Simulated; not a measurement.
# Dy2Ru2As2O2, PBE: a self-consistent calculation at fixed positions

Program: an electronic-structure code (development build), plane waves with its own PAW datasets. The cell is strained, with displaced atoms. It was generated, and needn't be a real material.

## Input

Lengths are in Å, energies in eV and positions fractional. Keys for the starting density, mixing and convergence are left out.

```yaml
crystal:
  lattice:
    - [3.813949, 0.045996, 0.000542]
    - [0.045996, 3.975341, -0.103248]
    - [0.001085, -0.206449, 7.705314]
  atoms:
    - { symbol: Dy, position: [0.268639, 0.26376, 0.134694] }
    - { symbol: Dy, position: [0.774682, 0.690938, 0.881157] }
    - { symbol: Ru, position: [0.732074, 0.259709, 0.509636] }
    - { symbol: Ru, position: [0.280804, 0.748346, 0.511482] }
    - { symbol: As, position: [0.317572, 0.300716, 0.669069] }
    - { symbol: As, position: [0.82678, 0.755608, 0.340609] }
    - { symbol: O, position: [0.789322, 0.249289, 0.02699] }
    - { symbol: O, position: [0.270989, 0.752883, 0.007021] }
kpoints:
  mp_grid: { grid: [5, 5, 3], shift: [0.5, 0.5, 0.0] }
magnetization:
  spin_polarized: true
scf:
  occupations: { method: fermi_dirac, width: 0.0626 }
hamiltonian:
  pseudopotentials: { kind: paw }
  xc: pbe
basis:
  ecutwfc: 420
```

## Result

- Free energy: -43820.7614 eV per cell, -5477.5952 eV per atom (its zero depends on the PAW datasets)
- Energy extrapolated to zero smearing: -43820.6922 eV per cell
- Valence electrons: 114
- k-points at the start of the run: 38
- Spin: collinear
- Total spin moment of the cell: about 9.8 μB

Electrons near each atom are the smooth valence density's integral over a sphere (radii in Å: Dy 1.40, Ru 1.40, As 1.40, O 0.95). The spheres may overlap, only waves up to 11 Å⁻¹ are summed, and the values aren't ionic charges. The spin moments are the program's own, from other spheres that don't overlap.

| Atom | Electrons | Spin moment, μB |
|---|---|---|
| Dy 1 | 18.24 | 4.69 |
| Dy 2 | 18.14 | 4.69 |
| Ru 3 | 16.01 | 0.02 |
| Ru 4 | 15.88 | 0.02 |
| As 5 | 15.43 | 0.01 |
| As 6 | 14.86 | 0.01 |
| O 7 | 5.85 | 0.06 |
| O 8 | 5.82 | 0.05 |

Long-wave Fourier components of the smooth valence density, as its integral over the cell times exp(-iG·r), in electrons:

| h k l | d, Å | Re | Im |
|---|---|---|---|
| 0 0 1 | 7.697 | -6.75 | -0.11 |
| 0 1 0 | 3.970 | -10.8 | -0.35 |
| 0 0 2 | 3.849 | 21.4 | -4.53 |
| 1 0 0 | 3.813 | -1.84 | -0.34 |
| 0 1 -1 | 3.607 | -0.65 | 5.59 |
| 0 1 1 | 3.455 | -3.58 | -6.35 |
| 1 0 1 | 3.418 | 1.89 | -5.69 |
| 1 0 -1 | 3.415 | 5.72 | 6.15 |
| 0 1 -2 | 2.839 | 41.4 | 3.73 |
| 1 1 0 | 2.783 | -12.2 | 8.31 |
| 1 -1 0 | 2.718 | 14.0 | -9.55 |
| 1 0 2 | 2.710 | -38.6 | 13.6 |
| 1 0 -2 | 2.707 | 35.1 | -7.30 |
| 0 1 2 | 2.693 | -38.4 | 2.84 |

This state isn't known to be the ground state. An open f shell has many self-consistent states, and a run often ends in a higher one.
